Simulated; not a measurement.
# Br4, r2SCAN: a self-consistent calculation at fixed positions

Program: an electronic-structure code (development build), plane waves with its own PAW datasets. The cell matches entry 9013116 of the Crystallography Open Database, at 1.015 times its volume per atom.

## Input

Lengths are in Å, energies in eV and positions fractional. Keys for the starting density, mixing and convergence are left out.

```yaml
crystal:
  lattice:
    - [3.299524, 2.244733, 0.0]
    - [3.299524, -2.244733, 0.0]
    - [0.0, 0.0, -8.735961]
  atoms:
    - { symbol: Br, position: [0.139, 0.861, 0.8886] }
    - { symbol: Br, position: [0.361, 0.639, 0.3886] }
    - { symbol: Br, position: [0.861, 0.139, 0.1114] }
    - { symbol: Br, position: [0.639, 0.361, 0.6114] }
kpoints:
  mp_grid: { grid: [5, 5, 2], shift: [0.5, 0.5, 0.0] }
magnetization:
  spin_polarized: false
scf:
  occupations: { method: fermi_dirac }
  lower_state_search: "off"
hamiltonian:
  pseudopotentials: { kind: paw }
  xc: r2scan
basis:
  ecutwfc: 500
```

## Result

- Free energy: -11171.3881 eV per cell, -2792.8470 eV per atom (its zero depends on the PAW datasets)
- Energy extrapolated to zero smearing: -11171.3881 eV per cell
- Valence electrons: 28
- k-points at the start of the run: 18
- Spin: not polarised

Electrons near each atom are the smooth valence density's integral over a sphere (radii in Å: Br 1.40). The spheres may overlap, only waves up to 11 Å⁻¹ are summed, and the values aren't ionic charges.

| Atom | Electrons |
|---|---|
| Br 1 | 6.00 |
| Br 2 | 6.00 |
| Br 3 | 6.00 |
| Br 4 | 6.00 |

Long-wave Fourier components of the smooth valence density, as its integral over the cell times exp(-iG·r), in electrons:

| h k l | d, Å | Re | Im |
|---|---|---|---|
| 0 0 2 | 4.368 | 3.14 | 0.00 |
| 0 1 1 | 3.416 | 6.64 | 0.00 |
| 0 1 -1 | 3.416 | 6.64 | 0.00 |
| 1 0 1 | 3.416 | 6.64 | 0.00 |
| 1 0 -1 | 3.416 | 6.64 | 0.00 |
| 1 1 0 | 3.300 | 12.6 | 0.00 |
| 0 1 2 | 2.829 | -7.56 | 0.00 |
| 0 1 -2 | 2.829 | 7.56 | 0.00 |
| 1 0 2 | 2.829 | 7.56 | 0.00 |
| 1 0 -2 | 2.829 | -7.56 | 0.00 |
| 1 1 2 | 2.633 | 1.51 | 0.00 |
| 1 1 -2 | 2.633 | 1.51 | 0.00 |
| 0 1 3 | 2.291 | -2.24 | 0.00 |
| 0 1 -3 | 2.291 | -2.24 | 0.00 |

This state isn't known to be the ground state.
